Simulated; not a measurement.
# Cr2O2Br2, a composed functional: a self-consistent calculation at fixed positions

Program: an electronic-structure code (development build), plane waves with its own PAW datasets. The cell is strained, with displaced atoms. It was generated, and needn't be a real material.

## Input

Lengths are in Å, energies in eV and positions fractional. Keys for the starting density, mixing and convergence are left out.

```yaml
crystal:
  lattice:
    - [3.89094, -0.039851, -0.02404]
    - [-0.033341, 3.157805, 0.010204]
    - [-0.052024, 0.026394, 8.080609]
  atoms:
    - { symbol: Cr, position: [0.240765, 0.249862, 0.107893] }
    - { symbol: Cr, position: [0.768705, 0.756232, 0.896906] }
    - { symbol: O, position: [0.237037, 0.749889, 0.970579] }
    - { symbol: O, position: [0.730808, 0.254219, 0.035358] }
    - { symbol: Br, position: [0.226596, 0.741633, 0.312739] }
    - { symbol: Br, position: [0.765946, 0.2479, 0.676535] }
kpoints:
  mp_grid: { grid: [5, 6, 3], shift: [0.0, 0.5, 0.5] }
magnetization:
  spin_polarized: false
scf:
  occupations: { method: fermi_dirac }
  lower_state_search: "off"
hamiltonian:
  pseudopotentials: { kind: paw }
  xc: { exchange: r2scan, correlation: pbe }
basis:
  ecutwfc: 500
```

## Result

- Free energy: -13487.2753 eV per cell, -2247.8792 eV per atom (its zero depends on the PAW datasets)
- Energy extrapolated to zero smearing: -13487.0936 eV per cell
- Valence electrons: 54
- k-points at the start of the run: 45
- Spin: not polarised

Electrons near each atom are the smooth valence density's integral over a sphere (radii in Å: Cr 1.40, O 0.95, Br 1.40). The spheres may overlap, only waves up to 11 Å⁻¹ are summed, and the values aren't ionic charges.

| Atom | Electrons |
|---|---|
| Cr 1 | 14.21 |
| Cr 2 | 14.07 |
| O 3 | 5.82 |
| O 4 | 5.80 |
| Br 5 | 6.35 |
| Br 6 | 6.26 |

Long-wave Fourier components of the smooth valence density, as its integral over the cell times exp(-iG·r), in electrons:

| h k l | d, Å | Re | Im |
|---|---|---|---|
| 0 0 1 | 8.080 | 26.7 | -0.69 |
| 0 0 2 | 4.040 | 8.97 | -0.93 |
| 1 0 0 | 3.890 | 2.70 | -0.07 |
| 1 0 -1 | 3.522 | 18.0 | -0.55 |
| 1 0 1 | 3.488 | -16.1 | 0.26 |
| 0 1 0 | 3.157 | 0.14 | -0.02 |
| 0 1 1 | 2.947 | -7.80 | 0.78 |
| 0 1 -1 | 2.934 | 8.24 | -0.04 |
| 1 0 -2 | 2.820 | 10.0 | -0.31 |
| 1 0 2 | 2.785 | -10.4 | 1.53 |
| 0 0 3 | 2.693 | 4.08 | 0.39 |
| 0 1 2 | 2.495 | -21.6 | 0.68 |
| 0 1 -2 | 2.480 | 21.6 | 0.17 |
| 1 -1 0 | 2.477 | 4.81 | -1.05 |

This state isn't known to be the ground state.
